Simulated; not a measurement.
# SiMg2, a composed functional: a self-consistent calculation at fixed positions

Program: an electronic-structure code (development build), plane waves with its own PAW datasets. The cell is disordered. It was generated, and needn't be a real material.

## Input

Lengths are in Å, energies in eV and positions fractional. Keys for the starting density, mixing and convergence are left out.

```yaml
crystal:
  lattice:
    - [4.7113, 0.126198, -0.503335]
    - [0.629222, 3.822307, 0.060928]
    - [-0.550624, 0.454423, 4.131325]
  atoms:
    - { symbol: Si, position: [0.896325, 0.789667, 0.194931] }
    - { symbol: Mg, position: [0.118997, 0.274892, 0.835768] }
    - { symbol: Mg, position: [0.492437, 0.71896, 0.568359] }
kpoints:
  mp_grid: { grid: [4, 5, 5], shift: [0.0, 0.5, 0.0] }
magnetization:
  spin_polarized: false
scf:
  occupations: { method: fermi_dirac }
  lower_state_search: "off"
hamiltonian:
  pseudopotentials: { kind: paw }
  xc: { exchange: r2scan, correlation: pbesol }
basis:
  ecutwfc: 500
```

## Result

- Free energy: -4497.0319 eV per cell, -1499.0106 eV per atom (its zero depends on the PAW datasets)
- Energy extrapolated to zero smearing: -4497.0085 eV per cell
- Valence electrons: 24
- k-points at the start of the run: 51
- Spin: not polarised

Electrons near each atom are the smooth valence density's integral over a sphere (radii in Å: Si 1.40, Mg 1.40). The spheres may overlap, only waves up to 11 Å⁻¹ are summed, and the values aren't ionic charges.

| Atom | Electrons |
|---|---|
| Si 1 | 3.05 |
| Mg 2 | 8.80 |
| Mg 3 | 8.82 |

Long-wave Fourier components of the smooth valence density, as its integral over the cell times exp(-iG·r), in electrons:

| h k l | d, Å | Re | Im |
|---|---|---|---|
| 1 0 0 | 4.501 | -0.28 | -4.53 |
| 0 0 1 | 4.031 | -2.46 | 8.20 |
| 0 1 0 | 3.763 | -2.27 | 1.80 |
| 1 0 -1 | 3.480 | 4.65 | -2.37 |
| 1 1 0 | 3.254 | -4.56 | -10.3 |
| 0 1 1 | 2.985 | 4.83 | -11.3 |
| 1 0 1 | 2.680 | 13.2 | -0.93 |
| 1 -1 0 | 2.621 | 5.14 | 11.6 |
| 1 1 -1 | 2.603 | -10.7 | 7.51 |
| 0 1 -1 | 2.564 | -2.69 | -7.50 |
| 1 -1 -1 | 2.509 | 8.60 | -6.37 |
| 1 1 1 | 2.467 | 2.31 | 0.14 |
| 2 0 0 | 2.250 | 6.61 | -5.53 |
| 2 0 -1 | 2.223 | -10.2 | -6.57 |

This state isn't known to be the ground state.
